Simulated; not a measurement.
# Rb2SeBr6, r2SCAN: a self-consistent calculation at fixed positions

Program: an electronic-structure code (development build), plane waves with its own PAW datasets. The cell is a known structure type with other elements put in, at an estimated volume. It was generated, and needn't be a real material.

## Input

Lengths are in Å, energies in eV and positions fractional. Keys for the starting density, mixing and convergence are left out.

```yaml
crystal:
  lattice:
    - [0.0, 5.319005, 5.319005]
    - [5.319005, 0.0, 5.319005]
    - [5.319005, 5.319005, 0.0]
  atoms:
    - { symbol: Rb, position: [0.25, 0.25, 0.25] }
    - { symbol: Rb, position: [0.75, 0.75, 0.75] }
    - { symbol: Se, position: [0.0, 0.0, 0.0] }
    - { symbol: Br, position: [0.755, 0.245, 0.245] }
    - { symbol: Br, position: [0.245, 0.755, 0.245] }
    - { symbol: Br, position: [0.245, 0.755, 0.755] }
    - { symbol: Br, position: [0.755, 0.245, 0.755] }
    - { symbol: Br, position: [0.245, 0.245, 0.755] }
    - { symbol: Br, position: [0.755, 0.755, 0.245] }
kpoints:
  mp_grid: { grid: [3, 3, 3], shift: [0.0, 0.0, 0.0] }
magnetization:
  spin_polarized: false
scf:
  occupations: { method: fermi_dirac }
  lower_state_search: "off"
hamiltonian:
  pseudopotentials: { kind: paw }
  xc: r2scan
basis:
  ecutwfc: 500
```

## Result

- Free energy: -28800.6950 eV per cell, -3200.0772 eV per atom (its zero depends on the PAW datasets)
- Energy extrapolated to zero smearing: -28800.6950 eV per cell
- Valence electrons: 76
- k-points at the start of the run: 4
- Spin: not polarised

Electrons near each atom are the smooth valence density's integral over a sphere (radii in Å: Rb 1.40, Se 1.40, Br 1.40). The spheres may overlap, only waves up to 11 Å⁻¹ are summed, and the values aren't ionic charges.

| Atom | Electrons |
|---|---|
| Rb 1 | 7.44 |
| Rb 2 | 7.44 |
| Se 3 | 14.67 |
| Br 4 | 6.04 |
| Br 5 | 6.04 |
| Br 6 | 6.04 |
| Br 7 | 6.04 |
| Br 8 | 6.04 |
| Br 9 | 6.04 |

Long-wave Fourier components of the smooth valence density, as its integral over the cell times exp(-iG·r), in electrons:

| h k l | d, Å | Re | Im |
|---|---|---|---|
| 0 0 1 | 6.142 | 15.2 | 0.00 |
| 0 1 0 | 6.142 | 15.2 | 0.00 |
| 1 0 0 | 6.142 | 15.2 | 0.00 |
| 1 1 1 | 6.142 | 15.2 | 0.00 |
| 0 1 1 | 5.319 | 10.9 | 0.00 |
| 1 0 1 | 5.319 | 10.9 | 0.00 |
| 1 1 0 | 5.319 | 10.9 | 0.00 |
| 0 1 -1 | 3.761 | 14.4 | 0.00 |
| 1 0 -1 | 3.761 | 14.4 | 0.00 |
| 1 1 2 | 3.761 | 14.4 | 0.00 |
| 1 2 1 | 3.761 | 14.4 | 0.00 |
| 1 -1 0 | 3.761 | 14.4 | 0.00 |
| 2 1 1 | 3.761 | 14.4 | 0.00 |
| 0 1 2 | 3.208 | 10.9 | 0.00 |

This state isn't known to be the ground state.
